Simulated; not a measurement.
# Ge2O6Li4, PBE: a self-consistent calculation at fixed positions

Program: an electronic-structure code (development build), plane waves with its own PAW datasets. The cell matches entry 8103600 of the Crystallography Open Database, at 0.989 times its volume per atom.

## Input

Lengths are in Å, energies in eV and positions fractional. Keys for the starting density, mixing and convergence are left out.

```yaml
crystal:
  lattice:
    - [0.0, 5.46039, 0.0]
    - [4.798887, -2.730195, 0.0]
    - [0.0, 0.0, -4.824789]
  atoms:
    - { symbol: Ge, position: [0.1782, 0.0, 0.5] }
    - { symbol: Ge, position: [0.8218, 0.0, 0.0] }
    - { symbol: O, position: [0.1315, 0.0, 0.1297] }
    - { symbol: O, position: [0.8685, 0.0, 0.6297] }
    - { symbol: Li, position: [0.5198, 0.3516, 0.9847] }
    - { symbol: Li, position: [0.4802, 0.6484, 0.4847] }
    - { symbol: Li, position: [0.1682, 0.6484, 0.9847] }
    - { symbol: Li, position: [0.8318, 0.3516, 0.4847] }
    - { symbol: O, position: [0.4695, 0.3044, 0.5914] }
    - { symbol: O, position: [0.5305, 0.6956, 0.0914] }
    - { symbol: O, position: [0.1651, 0.6956, 0.5914] }
    - { symbol: O, position: [0.8349, 0.3044, 0.0914] }
kpoints:
  mp_grid: { grid: [4, 4, 4], shift: [0.0, 0.0, 0.5] }
magnetization:
  spin_polarized: false
scf:
  occupations: { method: fermi_dirac }
  lower_state_search: "off"
hamiltonian:
  pseudopotentials: { kind: paw }
  xc: pbe
basis:
  ecutwfc: 420
```

## Result

- Free energy: -12821.9621 eV per cell, -1068.4968 eV per atom (its zero depends on the PAW datasets)
- Energy extrapolated to zero smearing: -12821.9621 eV per cell
- Valence electrons: 76
- k-points at the start of the run: 14
- Spin: not polarised

Electrons near each atom are the smooth valence density's integral over a sphere (radii in Å: Ge 1.40, O 0.95, Li 1.40). The spheres may overlap, only waves up to 11 Å⁻¹ are summed, and the values aren't ionic charges.

| Atom | Electrons |
|---|---|
| Ge 1 | 15.17 |
| Ge 2 | 15.17 |
| O 3 | 5.81 |
| O 4 | 5.81 |
| Li 5 | 3.64 |
| Li 6 | 3.64 |
| Li 7 | 3.64 |
| Li 8 | 3.64 |
| O 9 | 5.81 |
| O 10 | 5.81 |
| O 11 | 5.81 |
| O 12 | 5.81 |

Long-wave Fourier components of the smooth valence density, as its integral over the cell times exp(-iG·r), in electrons:

| h k l | d, Å | Re | Im |
|---|---|---|---|
| 0 1 0 | 4.799 | 20.9 | 0.00 |
| 1 0 0 | 4.746 | 9.80 | 0.00 |
| 1 -1 0 | 4.746 | 9.80 | 0.00 |
| 1 0 1 | 3.384 | 0.75 | 18.9 |
| 1 0 -1 | 3.384 | -0.75 | 18.9 |
| 1 -1 1 | 3.384 | 0.75 | 18.9 |
| 1 -1 -1 | 3.384 | -0.75 | 18.9 |
| 1 1 0 | 2.760 | 24.5 | 0.00 |
| 1 -2 0 | 2.760 | 24.5 | 0.00 |
| 2 -1 0 | 2.730 | -26.0 | 0.00 |
| 0 0 2 | 2.412 | 29.2 | -20.3 |
| 0 2 0 | 2.399 | 10.3 | 0.00 |
| 1 1 1 | 2.396 | -11.8 | 5.41 |
| 1 1 -1 | 2.396 | 11.8 | 5.41 |

This state isn't known to be the ground state.
